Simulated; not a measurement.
# P2TmCo2, PBE: a self-consistent calculation at fixed positions

Program: an electronic-structure code (development build), plane waves with its own PAW datasets. The cell is a known structure type with other elements put in, then strained and with its atoms displaced. It was generated, and needn't be a real material.

## Input

Lengths are in Å, energies in eV and positions fractional. Keys for the starting density, mixing and convergence are left out.

```yaml
crystal:
  lattice:
    - [0.070988, 3.824752, 0.030042]
    - [3.568885, 0.070988, -0.012092]
    - [1.838437, 1.901904, -5.732326]
  atoms:
    - { symbol: P, position: [0.367837, 0.371348, 0.298922] }
    - { symbol: P, position: [0.570655, 0.551867, 0.74541] }
    - { symbol: Tm, position: [0.931752, 0.022564, 0.013991] }
    - { symbol: Co, position: [0.728403, 0.252679, 0.497918] }
    - { symbol: Co, position: [0.273272, 0.670197, 0.546434] }
kpoints:
  mp_grid: { grid: [5, 5, 3], shift: [0.5, 0.0, 0.0] }
magnetization:
  spin_polarized: false
scf:
  occupations: { method: fermi_dirac }
  lower_state_search: "off"
hamiltonian:
  pseudopotentials: { kind: paw }
  xc: pbe
basis:
  ecutwfc: 420
```

## Result

- Free energy: -24677.7037 eV per cell, -4935.5407 eV per atom (its zero depends on the PAW datasets)
- Energy extrapolated to zero smearing: -24677.4936 eV per cell
- Valence electrons: 67
- k-points at the start of the run: 38
- Spin: not polarised

Electrons near each atom are the smooth valence density's integral over a sphere (radii in Å: P 1.39, Tm 1.40, Co 1.39). The spheres may overlap, only waves up to 11 Å⁻¹ are summed, and the values aren't ionic charges.

| Atom | Electrons |
|---|---|
| P 1 | 5.13 |
| P 2 | 5.55 |
| Tm 3 | 20.86 |
| Co 4 | 17.35 |
| Co 5 | 17.56 |

Long-wave Fourier components of the smooth valence density, as its integral over the cell times exp(-iG·r), in electrons:

| h k l | d, Å | Re | Im |
|---|---|---|---|
| 0 0 1 | 5.741 | -11.5 | 2.67 |
| 1 0 0 | 3.644 | 7.91 | 6.52 |
| 1 0 1 | 3.609 | 22.0 | 4.57 |
| 0 1 1 | 3.413 | 17.6 | -3.79 |
| 0 1 0 | 3.400 | 6.22 | -5.01 |
| 0 0 2 | 2.870 | 34.7 | -8.31 |
| 1 0 -1 | 2.726 | 14.6 | 8.01 |
| 1 0 2 | 2.683 | 6.88 | 6.41 |
| 1 1 1 | 2.659 | -7.00 | 1.29 |
| 0 1 2 | 2.619 | 17.2 | -4.65 |
| 0 1 -1 | 2.600 | 24.6 | 3.29 |
| 1 -1 0 | 2.559 | -6.21 | 12.8 |
| 1 1 0 | 2.418 | 35.3 | 9.35 |
| 1 1 2 | 2.408 | 34.0 | 0.38 |

This state isn't known to be the ground state.
